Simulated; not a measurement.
# Be2Si, r2SCAN: a self-consistent calculation at fixed positions

Program: an electronic-structure code (development build), plane waves with its own PAW datasets. The cell is a known structure type with other elements put in, at an estimated volume. It was generated, and needn't be a real material.

## Input

Lengths are in Å, energies in eV and positions fractional. Keys for the starting density, mixing and convergence are left out.

```yaml
crystal:
  lattice:
    - [0.0, 2.629678, 2.629678]
    - [2.629678, 0.0, 2.629678]
    - [2.629678, 2.629678, 0.0]
  atoms:
    - { symbol: Be, position: [0.25, 0.25, 0.25] }
    - { symbol: Be, position: [0.75, 0.75, 0.75] }
    - { symbol: Si, position: [0.0, 0.0, 0.0] }
kpoints:
  mp_grid: { grid: [6, 6, 6], shift: [0.0, 0.0, 0.0] }
magnetization:
  spin_polarized: false
scf:
  occupations: { method: fermi_dirac }
  lower_state_search: "off"
hamiltonian:
  pseudopotentials: { kind: paw }
  xc: r2scan
basis:
  ecutwfc: 500
```

## Result

- Free energy: -824.9720 eV per cell, -274.9907 eV per atom (its zero depends on the PAW datasets)
- Energy extrapolated to zero smearing: -824.9667 eV per cell
- Valence electrons: 8
- k-points at the start of the run: 16
- Spin: not polarised

Electrons near each atom are the smooth valence density's integral over a sphere (radii in Å: Be 1.31, Si 1.40). The spheres may overlap, only waves up to 11 Å⁻¹ are summed, and the values aren't ionic charges.

| Atom | Electrons |
|---|---|
| Be 1 | 2.06 |
| Be 2 | 2.06 |
| Si 3 | 3.81 |

Long-wave Fourier components of the smooth valence density, as its integral over the cell times exp(-iG·r), in electrons:

| h k l | d, Å | Re | Im |
|---|---|---|---|
| 0 0 1 | 3.037 | 1.17 | 0.00 |
| 0 1 0 | 3.037 | 1.17 | 0.00 |
| 1 0 0 | 3.037 | 1.17 | 0.00 |
| 1 1 1 | 3.037 | 1.17 | 0.00 |
| 0 1 -1 | 1.859 | -0.15 | 0.00 |
| 1 0 -1 | 1.859 | -0.15 | 0.00 |
| 1 1 2 | 1.859 | -0.15 | 0.00 |
| 1 2 1 | 1.859 | -0.15 | 0.00 |
| 1 -1 0 | 1.859 | -0.15 | 0.00 |
| 2 1 1 | 1.859 | -0.15 | 0.00 |
| 0 1 2 | 1.586 | -0.26 | 0.00 |
| 0 2 1 | 1.586 | -0.26 | 0.00 |
| 1 0 2 | 1.586 | -0.26 | 0.00 |
| 1 1 -1 | 1.586 | -0.26 | 0.00 |

This state isn't known to be the ground state.
